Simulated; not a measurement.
# Al8Si8Na8, a composed functional: a self-consistent calculation at fixed positions

Program: an electronic-structure code (development build), plane waves with its own PAW datasets. The cell is strained, with displaced atoms. It was generated, and needn't be a real material.

## Input

Lengths are in Å, energies in eV and positions fractional. Keys for the starting density, mixing and convergence are left out.

```yaml
crystal:
  lattice:
    - [8.632092, 4.200306, -0.248125]
    - [0.078799, 8.243015, -0.404012]
    - [4.255196, -0.321085, 7.278457]
  atoms:
    - { symbol: Al, position: [0.380341, 0.397421, 0.989694] }
    - { symbol: Al, position: [0.345971, 0.995931, 0.986716] }
    - { symbol: Al, position: [0.86572, 0.190984, 0.047838] }
    - { symbol: Al, position: [0.90293, 0.647384, 0.001131] }
    - { symbol: Al, position: [0.13193, 0.32708, 0.00071] }
    - { symbol: Al, position: [0.136075, 0.83163, 0.990155] }
    - { symbol: Al, position: [0.636555, 0.059311, 0.006421] }
    - { symbol: Al, position: [0.63719, 0.559437, 0.000698] }
    - { symbol: Si, position: [0.016771, 0.085084, 0.23545] }
    - { symbol: Si, position: [0.035805, 0.610505, 0.235845] }
    - { symbol: Si, position: [0.533708, 0.348214, 0.224768] }
    - { symbol: Si, position: [0.519692, 0.870791, 0.223715] }
    - { symbol: Si, position: [0.46695, 0.143362, 0.776892] }
    - { symbol: Si, position: [0.46673, 0.63474, 0.795932] }
    - { symbol: Si, position: [0.003354, 0.360195, 0.776301] }
    - { symbol: Si, position: [0.956573, 0.901584, 0.799557] }
    - { symbol: Na, position: [0.319911, 0.5007, 0.62744] }
    - { symbol: Na, position: [0.349963, 0.950319, 0.621493] }
    - { symbol: Na, position: [0.802847, 0.236195, 0.640699] }
    - { symbol: Na, position: [0.796782, 0.741665, 0.62066] }
    - { symbol: Na, position: [0.146685, 0.323386, 0.394385] }
    - { symbol: Na, position: [0.187163, 0.795871, 0.37351] }
    - { symbol: Na, position: [0.662556, 0.047344, 0.393829] }
    - { symbol: Na, position: [0.645037, 0.575224, 0.390245] }
kpoints:
  mp_grid: { grid: [3, 3, 3], shift: [0.5, 0.0, 0.0] }
magnetization:
  spin_polarized: false
scf:
  occupations: { method: fermi_dirac }
  lower_state_search: "off"
hamiltonian:
  pseudopotentials: { kind: paw }
  xc: { exchange: b88, correlation: lyp }
basis:
  ecutwfc: 420
```

## Result

- Free energy: -21355.1142 eV per cell, -889.7964 eV per atom (its zero depends on the PAW datasets)
- Energy extrapolated to zero smearing: -21355.0614 eV per cell
- Valence electrons: 128
- k-points at the start of the run: 14
- Spin: not polarised

Electrons near each atom are the smooth valence density's integral over a sphere (radii in Å: Al 1.40, Si 1.40, Na 1.40). The spheres may overlap, only waves up to 11 Å⁻¹ are summed, and the values aren't ionic charges.

| Atom | Electrons |
|---|---|
| Al 1 | 2.21 |
| Al 2 | 2.12 |
| Al 3 | 2.14 |
| Al 4 | 2.07 |
| Al 5 | 2.29 |
| Al 6 | 2.22 |
| Al 7 | 2.17 |
| Al 8 | 1.97 |
| Si 9 | 3.39 |
| Si 10 | 3.28 |
| Si 11 | 3.35 |
| Si 12 | 3.21 |
| Si 13 | 3.56 |
| Si 14 | 3.29 |
| Si 15 | 3.27 |
| Si 16 | 3.30 |
| Na 17 | 8.32 |
| Na 18 | 8.34 |
| Na 19 | 8.28 |
| Na 20 | 8.28 |
| Na 21 | 8.30 |
| Na 22 | 8.27 |
| Na 23 | 8.31 |
| Na 24 | 8.30 |

Long-wave Fourier components of the smooth valence density, as the integral over the cell of the density times exp(-iG·r), in electrons:

| h k l | d, Å | Re | Im |
|---|---|---|---|
| 1 0 0 | 7.429 | -4.04 | -0.03 |
| 1 1 0 | 7.396 | 0.28 | -0.08 |
| 1 0 1 | 7.367 | 2.75 | -3.25 |
| 0 0 1 | 7.275 | -25.7 | 1.74 |
| 0 1 0 | 6.996 | 0.17 | 2.29 |
| 0 1 -1 | 6.114 | -0.31 | -4.02 |
| 1 1 1 | 5.665 | 1.04 | 1.09 |
| 1 1 -1 | 4.812 | 0.83 | 1.16 |
| 1 -1 1 | 4.635 | 1.11 | -5.74 |
| 2 1 1 | 4.629 | 0.75 | 1.91 |
| 0 1 1 | 4.389 | 1.87 | -3.88 |
| 2 1 0 | 4.370 | -1.51 | -0.01 |
| 2 0 1 | 4.296 | -13.4 | -0.56 |
| 1 0 -1 | 4.241 | 4.59 | 0.99 |

This state isn't known to be the ground state.
